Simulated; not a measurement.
# Ca4Si4Mg4, r2SCAN: a self-consistent calculation at fixed positions

Program: an electronic-structure code (development build), plane waves with its own PAW datasets. The cell matches entry 4000954 of the Crystallography Open Database, at 1.010 times its volume per atom.

## Input

Lengths are in Å, energies in eV and positions fractional. Keys for the starting density, mixing and convergence are left out.

```yaml
crystal:
  lattice:
    - [7.501154, 0.0, 0.0]
    - [0.0, 4.442571, 0.0]
    - [0.0, 0.0, 8.343769]
  atoms:
    - { symbol: Ca, position: [0.01945, 0.25, 0.68077] }
    - { symbol: Ca, position: [0.48055, 0.75, 0.18077] }
    - { symbol: Ca, position: [0.51945, 0.25, 0.81923] }
    - { symbol: Ca, position: [0.98055, 0.75, 0.31923] }
    - { symbol: Si, position: [0.27073, 0.25, 0.38565] }
    - { symbol: Si, position: [0.22927, 0.75, 0.88565] }
    - { symbol: Si, position: [0.77073, 0.25, 0.11435] }
    - { symbol: Si, position: [0.72927, 0.75, 0.61435] }
    - { symbol: Mg, position: [0.14423, 0.25, 0.06378] }
    - { symbol: Mg, position: [0.35577, 0.75, 0.56378] }
    - { symbol: Mg, position: [0.64423, 0.25, 0.43622] }
    - { symbol: Mg, position: [0.85577, 0.75, 0.93622] }
kpoints:
  mp_grid: { grid: [3, 4, 2], shift: [0.0, 0.0, 0.0] }
magnetization:
  spin_polarized: false
scf:
  occupations: { method: methfessel_paxton, width: 0.0422 }
  lower_state_search: "off"
hamiltonian:
  pseudopotentials: { kind: paw }
  xc: r2scan
basis:
  ecutwfc: 500
```

## Result

- Free energy: -17554.4921 eV per cell, -1462.8743 eV per atom (its zero depends on the PAW datasets)
- Energy extrapolated to zero smearing: -17554.4922 eV per cell
- Valence electrons: 96
- k-points at the start of the run: 12
- Spin: not polarised

Electrons near each atom are the smooth valence density's integral over a sphere (radii in Å: Ca 1.40, Si 1.40, Mg 1.40). The spheres may overlap, only waves up to 11 Å⁻¹ are summed, and the values aren't ionic charges.

| Atom | Electrons |
|---|---|
| Ca 1 | 8.41 |
| Ca 2 | 8.41 |
| Ca 3 | 8.41 |
| Ca 4 | 8.41 |
| Si 5 | 3.26 |
| Si 6 | 3.26 |
| Si 7 | 3.26 |
| Si 8 | 3.26 |
| Mg 9 | 8.96 |
| Mg 10 | 8.96 |
| Mg 11 | 8.96 |
| Mg 12 | 8.96 |

Long-wave Fourier components of the smooth valence density, as its integral over the cell times exp(-iG·r), in electrons:

| h k l | d, Å | Re | Im |
|---|---|---|---|
| 1 0 1 | 5.578 | 7.54 | 0.00 |
| 1 0 -1 | 5.578 | 7.54 | 0.00 |
| 0 0 2 | 4.172 | 5.58 | 0.00 |
| 0 1 1 | 3.921 | 6.76 | 0.00 |
| 0 1 -1 | 3.921 | -6.76 | 0.00 |
| 2 0 0 | 3.751 | 10.7 | 0.00 |
| 1 0 2 | 3.646 | -12.5 | 0.00 |
| 1 0 -2 | 3.646 | 12.5 | 0.00 |
| 1 1 1 | 3.475 | -15.6 | 0.00 |
| 1 1 -1 | 3.475 | -15.6 | 0.00 |
| 1 -1 1 | 3.475 | 15.6 | 0.00 |
| 1 -1 -1 | 3.475 | 15.6 | 0.00 |
| 2 0 1 | 3.421 | -4.73 | 0.00 |
| 2 0 -1 | 3.421 | 4.73 | 0.00 |

This state isn't known to be the ground state.
